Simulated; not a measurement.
# B3BiO6, PBE: a self-consistent calculation at fixed positions

Program: an electronic-structure code (development build), plane waves with its own PAW datasets. The cell is strained, with displaced atoms. It was generated, and needn't be a real material.

## Input

Lengths are in Å, energies in eV and positions fractional. Keys for the starting density, mixing and convergence are left out.

```yaml
crystal:
  lattice:
    - [3.662919, 2.516801, 0.005257]
    - [3.696037, -2.564001, 0.00247]
    - [1.805342, -0.015122, -6.480744]
  atoms:
    - { symbol: B, position: [0.715105, 0.288247, 0.502208] }
    - { symbol: B, position: [0.30265, 0.198028, 0.303848] }
    - { symbol: B, position: [0.806435, 0.691156, 0.696558] }
    - { symbol: Bi, position: [0.990784, 0.004135, 0.996195] }
    - { symbol: O, position: [0.393429, 0.314625, 0.452386] }
    - { symbol: O, position: [0.688704, 0.600645, 0.545974] }
    - { symbol: O, position: [0.495268, 0.086266, 0.129908] }
    - { symbol: O, position: [0.915977, 0.496969, 0.87596] }
    - { symbol: O, position: [0.795857, 0.018851, 0.687622] }
    - { symbol: O, position: [0.976049, 0.208354, 0.312225] }
kpoints:
  mp_grid: { grid: [5, 4, 3], shift: [0.5, 0.0, 0.5] }
magnetization:
  spin_polarized: false
scf:
  occupations: { method: fermi_dirac }
  lower_state_search: "off"
hamiltonian:
  pseudopotentials: { kind: paw }
  xc: pbe
basis:
  ecutwfc: 420
```

## Result

- Free energy: -16275.1368 eV per cell, -1627.5137 eV per atom (its zero depends on the PAW datasets)
- Energy extrapolated to zero smearing: -16275.1368 eV per cell
- Valence electrons: 60
- k-points at the start of the run: 31
- Spin: not polarised

Electrons near each atom are the smooth valence density's integral over a sphere (radii in Å: B 1.15, Bi 1.40, O 0.95). The spheres may overlap, only waves up to 11 Å⁻¹ are summed, and the values aren't ionic charges.

| Atom | Electrons |
|---|---|
| B 1 | 4.55 |
| B 2 | 4.98 |
| B 3 | 4.74 |
| Bi 4 | 12.66 |
| O 5 | 5.92 |
| O 6 | 5.93 |
| O 7 | 5.87 |
| O 8 | 5.85 |
| O 9 | 5.90 |
| O 10 | 5.91 |

Long-wave Fourier components of the smooth valence density, as the integral over the cell of the density times exp(-iG·r), in electrons:

| h k l | d, Å | Re | Im |
|---|---|---|---|
| 0 0 1 | 6.483 | 1.28 | 0.10 |
| 0 1 0 | 4.154 | 9.11 | -12.1 |
| 1 0 0 | 4.106 | 9.54 | 12.0 |
| 0 1 1 | 3.778 | 1.98 | -1.62 |
| 1 0 1 | 3.739 | 1.94 | 2.49 |
| 1 1 0 | 3.545 | 0.46 | 0.08 |
| 1 1 1 | 3.534 | 1.53 | 0.60 |
| 0 1 -1 | 3.271 | 21.2 | 7.05 |
| 1 0 -1 | 3.250 | 21.0 | -7.43 |
| 0 0 2 | 3.241 | 8.67 | 0.47 |
| 1 1 -1 | 2.810 | 4.35 | -0.21 |
| 1 1 2 | 2.793 | 10.9 | 0.35 |
| 0 1 2 | 2.776 | 3.79 | -7.19 |
| 1 0 2 | 2.759 | 4.23 | 8.06 |

This state isn't known to be the ground state.
